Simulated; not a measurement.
# Ge2BH4, a composed functional: a self-consistent calculation at fixed positions

Program: an electronic-structure code (development build), plane waves with its own PAW datasets. The cell is a known structure type with other elements put in, then strained and with its atoms displaced. It was generated, and needn't be a real material.

## Input

Lengths are in Å, energies in eV and positions fractional. Keys for the starting density, mixing and convergence are left out.

```yaml
crystal:
  lattice:
    - [4.044026, 0.000603, 0.000957]
    - [-2.02149, 3.509903, 0.006948]
    - [-2.020528, 1.181507, 5.555401]
  atoms:
    - { symbol: Ge, position: [0.441163, 0.65603, 0.222597] }
    - { symbol: Ge, position: [0.232453, 0.723308, 0.774791] }
    - { symbol: B, position: [0.132353, 0.878516, 0.362564] }
    - { symbol: H, position: [0.734588, 0.094497, 0.480887] }
    - { symbol: H, position: [0.713052, 0.387255, 0.122701] }
    - { symbol: H, position: [0.912914, 0.9853, 0.981234] }
    - { symbol: H, position: [0.518377, 0.431699, 0.604946] }
kpoints:
  mp_grid: { grid: [5, 5, 3], shift: [0.0, 0.0, 0.5] }
magnetization:
  spin_polarized: false
scf:
  occupations: { method: fermi_dirac }
  lower_state_search: "off"
hamiltonian:
  pseudopotentials: { kind: paw }
  xc: { exchange: r2scan, correlation: pbe }
basis:
  ecutwfc: 500
```

## Result

- Free energy: -8815.7362 eV per cell, -1259.3909 eV per atom (its zero depends on the PAW datasets)
- Energy extrapolated to zero smearing: -8815.7149 eV per cell
- Valence electrons: 35
- k-points at the start of the run: 38
- Spin: not polarised

Electrons near each atom are the smooth valence density's integral over a sphere (radii in Å: Ge 1.40, B 1.15, H 0.66). The spheres may overlap, only waves up to 11 Å⁻¹ are summed, and the values aren't ionic charges.

| Atom | Electrons |
|---|---|
| Ge 1 | 12.75 |
| Ge 2 | 12.53 |
| B 3 | 2.32 |
| H 4 | 0.49 |
| H 5 | 0.52 |
| H 6 | 0.51 |
| H 7 | 0.53 |

Long-wave Fourier components of the smooth valence density, as its integral over the cell times exp(-iG·r), in electrons:

| h k l | d, Å | Re | Im |
|---|---|---|---|
| 0 0 1 | 5.553 | 2.42 | -1.84 |
| 0 1 0 | 3.432 | -6.24 | 18.6 |
| 1 0 0 | 3.431 | -7.77 | -13.2 |
| 1 -1 -1 | 3.430 | -8.75 | 13.9 |
| 0 1 1 | 3.240 | -2.57 | 5.69 |
| 1 -1 0 | 3.228 | -7.32 | 8.72 |
| 1 0 -1 | 3.228 | -6.81 | -10.6 |
| 0 0 2 | 2.777 | -16.0 | -0.20 |
| 1 0 1 | 2.685 | 4.61 | 7.11 |
| 1 -1 -2 | 2.683 | 4.17 | -4.34 |
| 0 1 -1 | 2.679 | -0.39 | -0.44 |
| 0 1 2 | 2.422 | 5.19 | -11.9 |
| 1 -1 1 | 2.413 | 6.14 | -7.74 |
| 1 0 -2 | 2.412 | 4.22 | 7.38 |

This state isn't known to be the ground state.
